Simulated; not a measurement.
# AlAu, r2SCAN with spin-orbit coupling: a self-consistent calculation at fixed positions

Program: an electronic-structure code (development build), plane waves with its own PAW datasets. The cell is a known structure type with other elements put in, at an estimated volume. It was generated, and needn't be a real material.

## Input

Lengths are in Å, energies in eV and positions fractional. Keys for the starting density, mixing and convergence are left out.

```yaml
crystal:
  lattice:
    - [2.87804, 0.0, 0.0]
    - [0.0, 2.87804, 0.0]
    - [0.0, 0.0, 4.069932]
  atoms:
    - { symbol: Al, position: [0.0, 0.0, 0.0] }
    - { symbol: Au, position: [0.5, 0.5, 0.5] }
kpoints:
  mp_grid: { grid: [6, 6, 5], shift: [0.5, 0.5, 0.0] }
magnetization:
  noncollinear: true
  spin_orbit: true
scf:
  occupations: { method: fermi_dirac }
hamiltonian:
  pseudopotentials: { kind: paw_fr }
  xc: r2scan
basis:
  ecutwfc: 500
```

## Result

- Free energy: -13679.2050 eV per cell, -6839.6025 eV per atom (its zero depends on the PAW datasets)
- Energy extrapolated to zero smearing: -13679.1950 eV per cell
- Valence electrons: 22
- k-points at the start of the run: 18
- Spin: spinor wavefunctions, with every site's spin moment under 0.01 μB

Electrons near each atom are the smooth valence density's integral over a sphere (radii in Å: Al 1.40, Au 1.40). The spheres may overlap, only waves up to 11 Å⁻¹ are summed, and the values aren't ionic charges.

| Atom | Electrons |
|---|---|
| Al 1 | 1.99 |
| Au 2 | 17.95 |

Long-wave Fourier components of the smooth valence density, as the integral over the cell of the density times exp(-iG·r), in electrons:

| h k l | d, Å | Re | Im |
|---|---|---|---|
| 0 0 1 | 4.070 | -13.3 | 0.00 |
| 0 1 0 | 2.878 | -10.9 | 0.00 |
| 1 0 0 | 2.878 | -10.9 | 0.00 |
| 0 1 1 | 2.350 | 8.93 | 0.00 |
| 0 1 -1 | 2.350 | 8.93 | 0.00 |
| 1 0 1 | 2.350 | 8.93 | 0.00 |
| 1 0 -1 | 2.350 | 8.93 | 0.00 |
| 1 1 0 | 2.035 | 7.06 | 0.00 |
| 1 -1 0 | 2.035 | 7.06 | 0.00 |
| 0 0 2 | 2.035 | 7.07 | 0.00 |
| 1 1 1 | 1.820 | -6.07 | 0.00 |
| 1 1 -1 | 1.820 | -6.07 | 0.00 |
| 1 -1 1 | 1.820 | -6.07 | 0.00 |
| 1 -1 -1 | 1.820 | -6.07 | 0.00 |

This state isn't known to be the ground state.
